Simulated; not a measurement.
# YAu2, a composed functional: a self-consistent calculation at fixed positions

Program: an electronic-structure code (development build), plane waves with its own PAW datasets. The cell is a known structure type with other elements put in, at an estimated volume. It was generated, and needn't be a real material.

## Input

Lengths are in Å, energies in eV and positions fractional. Keys for the starting density, mixing and convergence are left out.

```yaml
crystal:
  lattice:
    - [0.0, 3.706795, 0.0]
    - [3.706795, 0.0, 0.0]
    - [1.853397, 1.853397, -4.501108]
  atoms:
    - { symbol: "Y", position: [0.0, 0.0, 0.0] }
    - { symbol: Au, position: [0.33, 0.33, 0.34] }
    - { symbol: Au, position: [0.67, 0.67, 0.66] }
kpoints:
  mp_grid: { grid: [5, 5, 4], shift: [0.0, 0.0, 0.5] }
magnetization:
  spin_polarized: false
scf:
  occupations: { method: fermi_dirac }
  lower_state_search: "off"
hamiltonian:
  pseudopotentials: { kind: paw }
  xc: { exchange: { rpw86: 0.7, pbe: 0.3 }, correlation: pbe }
basis:
  ecutwfc: 420
```

## Result

- Free energy: -30288.3458 eV per cell, -10096.1153 eV per atom (its zero depends on the PAW datasets)
- Energy extrapolated to zero smearing: -30288.3277 eV per cell
- Valence electrons: 49
- k-points at the start of the run: 30
- Spin: not polarised

Electrons near each atom are the smooth valence density's integral over a sphere (radii in Å: Y 1.40, Au 1.40). The spheres may overlap, only waves up to 11 Å⁻¹ are summed, and the values aren't ionic charges.

| Atom | Electrons |
|---|---|
| Y 1 | 8.93 |
| Au 2 | 17.89 |
| Au 3 | 17.89 |

Long-wave Fourier components of the smooth valence density, as its integral over the cell times exp(-iG·r), in electrons:

| h k l | d, Å | Re | Im |
|---|---|---|---|
| 0 0 1 | 4.501 | -8.71 | 0.00 |
| 0 1 0 | 3.428 | -6.54 | 0.00 |
| 0 1 1 | 3.428 | -6.54 | 0.00 |
| 1 0 0 | 3.428 | -6.54 | 0.00 |
| 1 0 1 | 3.428 | -6.54 | 0.00 |
| 1 1 1 | 2.621 | 24.9 | 0.00 |
| 1 -1 0 | 2.621 | 24.9 | 0.00 |
| 0 1 2 | 2.332 | 21.4 | 0.00 |
| 0 1 -1 | 2.332 | 21.4 | 0.00 |
| 1 0 2 | 2.332 | 21.4 | 0.00 |
| 1 0 -1 | 2.332 | 21.4 | 0.00 |
| 1 1 0 | 2.265 | -5.48 | 0.00 |
| 1 1 2 | 2.265 | -5.49 | 0.00 |
| 1 -1 1 | 2.265 | -5.48 | 0.00 |

This state isn't known to be the ground state.
